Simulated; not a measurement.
# Sb4Ni4O12, PBE +U: a self-consistent calculation at fixed positions

Program: an electronic-structure code (development build), plane waves with its own PAW datasets. The cell is a known structure type with other elements put in, at an estimated volume. It was generated, and needn't be a real material.

## Input

Lengths are in Å, energies in eV and positions fractional. Keys for the starting density, mixing and convergence are left out.

```yaml
crystal:
  lattice:
    - [2.74943982, 4.76217917, 0.0]
    - [8.24831743, -4.76217917, 0.0]
    - [-2.74943881, 1.58739306, 4.55703498]
  atoms:
    - { symbol: Sb, position: [0.0, 0.0, 0.0] }
    - { symbol: Sb, position: [0.5, 0.5, 0.0] }
    - { symbol: Sb, position: [0.0, 0.5, 0.5] }
    - { symbol: Sb, position: [0.5, 0.0, 0.5] }
    - { symbol: Ni, position: [0.0, 0.2208, 0.6624], spin: 2.0 }
    - { symbol: Ni, position: [0.5, 0.7208, 0.6624], spin: 2.0 }
    - { symbol: Ni, position: [0.0, 0.7208, 0.1624], spin: -2.0 }
    - { symbol: Ni, position: [0.5, 0.2208, 0.1624], spin: -2.0 }
    - { symbol: O, position: [0.2317, 0.166, 0.8551] }
    - { symbol: O, position: [0.7317, 0.666, 0.8551] }
    - { symbol: O, position: [0.2056, 0.7287, 0.8551] }
    - { symbol: O, position: [0.7056, 0.2287, 0.8551] }
    - { symbol: O, position: [0.0627, 0.4604, 0.8551] }
    - { symbol: O, position: [0.5627, 0.9604, 0.8551] }
    - { symbol: O, position: [0.2683, 0.166, 0.3551] }
    - { symbol: O, position: [0.7683, 0.666, 0.3551] }
    - { symbol: O, position: [0.2944, 0.7287, 0.3551] }
    - { symbol: O, position: [0.7944, 0.2287, 0.3551] }
    - { symbol: O, position: [0.4373, 0.4604, 0.3551] }
    - { symbol: O, position: [0.9373, 0.9604, 0.3551] }
kpoints:
  mp_grid: { grid: [4, 3, 4], shift: [0.0, 0.0, 0.0] }
magnetization:
  spin_polarized: true
scf:
  occupations: { method: fermi_dirac }
hamiltonian:
  pseudopotentials: { kind: paw }
  xc: pbe
  hubbard: { projectors: atomic, sites: [{ species: Ni, l: d, u_eff: 4.83 }] }
basis:
  ecutwfc: 420
```

## Result

- Free energy: -56086.7147 eV per cell, -2804.3357 eV per atom (its zero depends on the PAW datasets)
- Energy extrapolated to zero smearing: -56086.5501 eV per cell
- Valence electrons: 204
- k-points at the start of the run: 26
- Spin: collinear

Electrons near each atom are the smooth valence density's integral over a sphere (radii in Å: Sb 1.40, Ni 1.38, O 0.95). The spheres may overlap, only waves up to 11 Å⁻¹ are summed, and the values aren't ionic charges. The spin moments are the program's own, from other spheres that don't overlap.

| Atom | Electrons | Spin moment, μB |
|---|---|---|
| Sb 1 | 12.84 | 0.01 |
| Sb 2 | 12.84 | 0.01 |
| Sb 3 | 12.84 | 0.01 |
| Sb 4 | 12.84 | 0.01 |
| Ni 5 | 18.13 | -1.29 |
| Ni 6 | 18.13 | -1.29 |
| Ni 7 | 18.13 | -1.29 |
| Ni 8 | 18.13 | -1.29 |
| O 9 | 5.62 | 0.07 |
| O 10 | 5.62 | 0.07 |
| O 11 | 5.62 | 0.07 |
| O 12 | 5.62 | 0.07 |
| O 13 | 5.62 | 0.07 |
| O 14 | 5.62 | 0.07 |
| O 15 | 5.62 | 0.07 |
| O 16 | 5.62 | 0.07 |
| O 17 | 5.62 | 0.07 |
| O 18 | 5.62 | 0.07 |
| O 19 | 5.62 | 0.07 |
| O 20 | 5.62 | 0.07 |

Long-wave Fourier components of the smooth valence density, as its integral over the cell times exp(-iG·r), in electrons:

| h k l | d, Å | Re | Im |
|---|---|---|---|
| 1 -1 1 | 3.907 | -25.4 | -34.5 |
| 1 1 -1 | 3.907 | -25.4 | 34.5 |
| 0 2 0 | 3.907 | -25.4 | -34.5 |
| 1 -1 -1 | 2.777 | 62.9 | -22.7 |
| 1 1 1 | 2.777 | 62.9 | 22.7 |
| 0 2 -2 | 2.777 | 62.9 | -22.7 |
| 2 0 0 | 2.749 | 65.4 | 0.00 |
| 1 -3 1 | 2.749 | 65.4 | 0.00 |
| 1 3 -1 | 2.749 | 65.4 | 0.00 |
| 2 0 1 | 2.354 | 17.0 | -13.1 |
| 2 0 -1 | 2.354 | -17.0 | -13.1 |
| 1 -3 0 | 2.354 | 17.0 | 13.1 |
| 1 -3 2 | 2.354 | -17.0 | 13.1 |
| 1 3 0 | 2.354 | -17.0 | 13.1 |

This state isn't known to be the ground state.
